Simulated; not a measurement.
# Rb4Pd2O8Li2, a composed functional +U: a self-consistent calculation at fixed positions

Program: an electronic-structure code (development build), plane waves with its own PAW datasets. The cell is a known structure type with other elements put in, at an estimated volume. It was generated, and needn't be a real material.

## Input

Lengths are in Å, energies in eV and positions fractional. Keys for the starting density, mixing and convergence are left out.

```yaml
crystal:
  lattice:
    - [5.77707158, 0.0, 0.0]
    - [2.88853629, -5.81131145, 0.0]
    - [0.0, 0.0, -7.86420136]
  atoms:
    - { symbol: Rb, position: [0.3959, 0.2082, 0.0] }
    - { symbol: Rb, position: [0.6041, 0.7918, 0.5] }
    - { symbol: Pd, position: [0.3104, 0.3792, 0.5551] }
    - { symbol: Pd, position: [0.6896, 0.6208, 0.0551] }
    - { symbol: O, position: [0.1679, 0.6642, 0.5228] }
    - { symbol: O, position: [0.8321, 0.3358, 0.0228] }
    - { symbol: Rb, position: [0.9422, 0.1156, 0.3465] }
    - { symbol: Rb, position: [0.0578, 0.8844, 0.8465] }
    - { symbol: O, position: [0.3682, 0.2636, 0.3581] }
    - { symbol: O, position: [0.6318, 0.7364, 0.8581] }
    - { symbol: Li, position: [0.7935, 0.413, 0.7676] }
    - { symbol: Li, position: [0.2065, 0.587, 0.2676] }
    - { symbol: O, position: [0.1182, 0.2922, 0.6604] }
    - { symbol: O, position: [0.8818, 0.7078, 0.1604] }
    - { symbol: O, position: [0.5896, 0.2922, 0.6604] }
    - { symbol: O, position: [0.4104, 0.7078, 0.1604] }
kpoints:
  mp_grid: { grid: [4, 3, 3], shift: [0.5, 0.5, 0.5] }
magnetization:
  spin_polarized: false
scf:
  occupations: { method: cold, width: 0.0161 }
  lower_state_search: "off"
hamiltonian:
  pseudopotentials: { kind: paw }
  xc: { exchange: rpbe, correlation: lda }
  hubbard:
    projectors: atomic
    sites: [{ species: Pd, l: d, u: 1.65, j: 0.68 }]
total_charge: -2
basis:
  ecutwfc: 420
```

## Result

- Free energy: -32330.8838 eV per cell, -2020.6802 eV per atom (its zero depends on the PAW datasets)
- Energy extrapolated to zero smearing: -32330.8839 eV per cell
- Valence electrons: 128
- k-points at the start of the run: 12
- Spin: not polarised

Electrons near each atom are the smooth valence density's integral over a sphere (radii in Å: Rb 1.40, Pd 1.40, O 0.95, Li 1.40). The spheres may overlap, only waves up to 11 Å⁻¹ are summed, and the values aren't ionic charges.

| Atom | Electrons |
|---|---|
| Rb 1 | 7.54 |
| Rb 2 | 7.54 |
| Pd 3 | 20.42 |
| Pd 4 | 20.42 |
| O 5 | 5.91 |
| O 6 | 5.91 |
| Rb 7 | 7.54 |
| Rb 8 | 7.54 |
| O 9 | 5.90 |
| O 10 | 5.90 |
| Li 11 | 3.89 |
| Li 12 | 3.89 |
| O 13 | 5.91 |
| O 14 | 5.91 |
| O 15 | 5.91 |
| O 16 | 5.91 |

Eigenvalues of the Hubbard occupation matrices (for one spin):

- Pd 3 4d: 0.78 0.80 0.86 0.98 0.98
- Pd 4 4d: 0.78 0.80 0.86 0.98 0.98

Long-wave Fourier components of the smooth valence density, as its integral over the cell times exp(-iG·r), in electrons:

| h k l | d, Å | Re | Im |
|---|---|---|---|
| 0 1 0 | 5.811 | -25.5 | 0.00 |
| 1 0 0 | 5.173 | -11.2 | 0.00 |
| 1 1 0 | 5.173 | -11.2 | 0.00 |
| 0 1 1 | 4.674 | 10.5 | 20.1 |
| 0 1 -1 | 4.674 | -10.5 | 20.1 |
| 1 0 1 | 4.322 | 4.39 | 30.7 |
| 1 0 -1 | 4.322 | -4.39 | 30.7 |
| 1 1 1 | 4.322 | -4.39 | -30.7 |
| 1 1 -1 | 4.322 | 4.39 | -30.7 |
| 0 0 2 | 3.932 | 22.3 | -17.6 |
| 0 1 2 | 3.257 | -12.6 | 22.2 |
| 0 1 -2 | 3.257 | -12.6 | -22.2 |
| 1 -1 0 | 3.218 | 26.1 | 0.00 |
| 1 2 0 | 3.218 | 26.1 | 0.00 |

This state isn't known to be the ground state.
